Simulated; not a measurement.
# Pd4Cd2La4, a composed functional: a self-consistent calculation at fixed positions

Program: an electronic-structure code (development build), plane waves with its own PAW datasets. The cell is a known structure type with other elements put in, at an estimated volume. It was generated, and needn't be a real material.

## Input

Lengths are in Å, energies in eV and positions fractional. Keys for the starting density, mixing and convergence are left out.

```yaml
crystal:
  lattice:
    - [7.814119, 0.0, 0.0]
    - [0.0, 7.814119, 0.0]
    - [0.0, 0.0, 3.86593]
  atoms:
    - { symbol: Pd, position: [0.3767, 0.8767, 0.0] }
    - { symbol: Pd, position: [0.1233, 0.3767, 0.0] }
    - { symbol: Pd, position: [0.6233, 0.1233, 0.0] }
    - { symbol: Pd, position: [0.8767, 0.6233, 0.0] }
    - { symbol: Cd, position: [0.0, 0.0, 0.0] }
    - { symbol: Cd, position: [0.5, 0.5, 0.0] }
    - { symbol: La, position: [0.1778, 0.6778, 0.5] }
    - { symbol: La, position: [0.3222, 0.1778, 0.5] }
    - { symbol: La, position: [0.8222, 0.3222, 0.5] }
    - { symbol: La, position: [0.6778, 0.8222, 0.5] }
kpoints:
  mp_grid: { grid: [3, 3, 5], shift: [0.0, 0.0, 0.5] }
magnetization:
  spin_polarized: false
scf:
  occupations: { method: fermi_dirac }
  lower_state_search: "off"
hamiltonian:
  pseudopotentials: { kind: paw }
  xc: { exchange: r2scan, correlation: pbe }
basis:
  ecutwfc: 500
```

## Result

- Free energy: -69540.1135 eV per cell, -6954.0114 eV per atom (its zero depends on the PAW datasets)
- Energy extrapolated to zero smearing: -69540.0116 eV per cell
- Valence electrons: 156
- k-points at the start of the run: 9
- Spin: not polarised

Electrons near each atom are the smooth valence density's integral over a sphere (radii in Å: Pd 1.40, Cd 1.40, La 1.40). The spheres may overlap, only waves up to 11 Å⁻¹ are summed, and the values aren't ionic charges.

| Atom | Electrons |
|---|---|
| Pd 1 | 17.43 |
| Pd 2 | 17.43 |
| Pd 3 | 17.43 |
| Pd 4 | 17.43 |
| Cd 5 | 18.77 |
| Cd 6 | 18.77 |
| La 7 | 8.26 |
| La 8 | 8.26 |
| La 9 | 8.26 |
| La 10 | 8.26 |

Long-wave Fourier components of the smooth valence density, as its integral over the cell times exp(-iG·r), in electrons:

| h k l | d, Å | Re | Im |
|---|---|---|---|
| 1 1 0 | 5.525 | -3.00 | 0.00 |
| 1 -1 0 | 5.525 | -3.00 | 0.00 |
| 0 2 0 | 3.907 | 18.2 | 0.00 |
| 2 0 0 | 3.907 | 18.2 | 0.00 |
| 0 0 1 | 3.866 | 63.6 | 0.00 |
| 1 2 0 | 3.495 | 22.2 | 0.00 |
| 1 -2 0 | 3.495 | -22.2 | 0.00 |
| 2 1 0 | 3.495 | -22.2 | 0.00 |
| 2 -1 0 | 3.495 | 22.2 | 0.00 |
| 1 1 1 | 3.168 | 6.33 | 0.00 |
| 1 1 -1 | 3.168 | 6.33 | 0.00 |
| 1 -1 1 | 3.168 | 6.33 | 0.00 |
| 1 -1 -1 | 3.168 | 6.33 | 0.00 |
| 2 2 0 | 2.763 | 30.6 | 0.00 |

This state isn't known to be the ground state.
